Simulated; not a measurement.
# Hg2Sm2Cs2Se6, a composed functional: a self-consistent calculation at fixed positions

Program: an electronic-structure code (development build), plane waves with its own PAW datasets. The cell is strained, with displaced atoms. It was generated, and needn't be a real material.

## Input

Lengths are in Å, energies in eV and positions fractional. Keys for the starting density, mixing and convergence are left out.

```yaml
crystal:
  lattice:
    - [4.29856, 0.008336, -0.040378]
    - [2.133879, -7.8318, -0.055581]
    - [0.104725, -0.049685, -11.268237]
  atoms:
    - { symbol: Hg, position: [0.49797, 0.102691, 0.754435] }
    - { symbol: Hg, position: [0.559174, 0.909094, 0.241792] }
    - { symbol: Sm, position: [0.031692, 0.01416, 0.993653] }
    - { symbol: Sm, position: [0.930193, 0.996574, 0.508808] }
    - { symbol: Cs, position: [0.734277, 0.502933, 0.751981] }
    - { symbol: Cs, position: [0.288339, 0.464168, 0.236684] }
    - { symbol: Se, position: [0.399896, 0.240565, 0.948749] }
    - { symbol: Se, position: [0.621821, 0.757048, 0.453301] }
    - { symbol: Se, position: [0.610844, 0.749992, 0.042503] }
    - { symbol: Se, position: [0.375669, 0.266901, 0.537168] }
    - { symbol: Se, position: [0.058702, 0.882352, 0.749171] }
    - { symbol: Se, position: [0.914818, 0.144505, 0.243203] }
kpoints:
  mp_grid: { grid: [4, 3, 2], shift: [0.5, 0.0, 0.0] }
magnetization:
  spin_polarized: false
scf:
  occupations: { method: fermi_dirac }
hamiltonian:
  pseudopotentials: { kind: paw }
  xc: { exchange: r2scan, correlation: pbesol }
basis:
  ecutwfc: 500
```

## Result

- Free energy: -88525.3561 eV per cell, -7377.1130 eV per atom (its zero depends on the PAW datasets)
- Energy extrapolated to zero smearing: -88525.1361 eV per cell
- Valence electrons: 186
- k-points at the start of the run: 12
- Spin: not polarised

Electrons near each atom are the smooth valence density's integral over a sphere (radii in Å: Hg 1.40, Sm 1.40, Cs 1.40, Se 1.40). The spheres may overlap, only waves up to 11 Å⁻¹ are summed, and the values aren't ionic charges.

| Atom | Electrons |
|---|---|
| Hg 1 | 18.68 |
| Hg 2 | 18.58 |
| Sm 3 | 13.62 |
| Sm 4 | 13.61 |
| Cs 5 | 6.71 |
| Cs 6 | 6.70 |
| Se 7 | 15.23 |
| Se 8 | 15.09 |
| Se 9 | 15.07 |
| Se 10 | 15.03 |
| Se 11 | 15.14 |
| Se 12 | 15.07 |

Long-wave Fourier components of the smooth valence density, as its integral over the cell times exp(-iG·r), in electrons:

| h k l | d, Å | Re | Im |
|---|---|---|---|
| 0 0 1 | 11.266 | 2.61 | 1.36 |
| 0 1 0 | 7.836 | 64.3 | -5.21 |
| 0 1 1 | 6.460 | 16.0 | 0.41 |
| 0 1 -1 | 6.406 | -10.8 | -3.38 |
| 0 0 2 | 5.633 | -1.18 | -0.73 |
| 0 1 2 | 4.593 | -8.83 | 3.29 |
| 0 1 -2 | 4.554 | -12.8 | 2.60 |
| 1 0 0 | 4.149 | -26.2 | 10.5 |
| 1 1 0 | 4.141 | -16.4 | 9.07 |
| 0 2 0 | 3.918 | -12.1 | 2.21 |
| 1 0 1 | 3.913 | 15.0 | -4.00 |
| 1 1 1 | 3.912 | -21.5 | -4.71 |
| 1 0 -1 | 3.874 | -18.2 | -6.69 |
| 1 1 -1 | 3.861 | 23.5 | -13.1 |

This state isn't known to be the ground state.
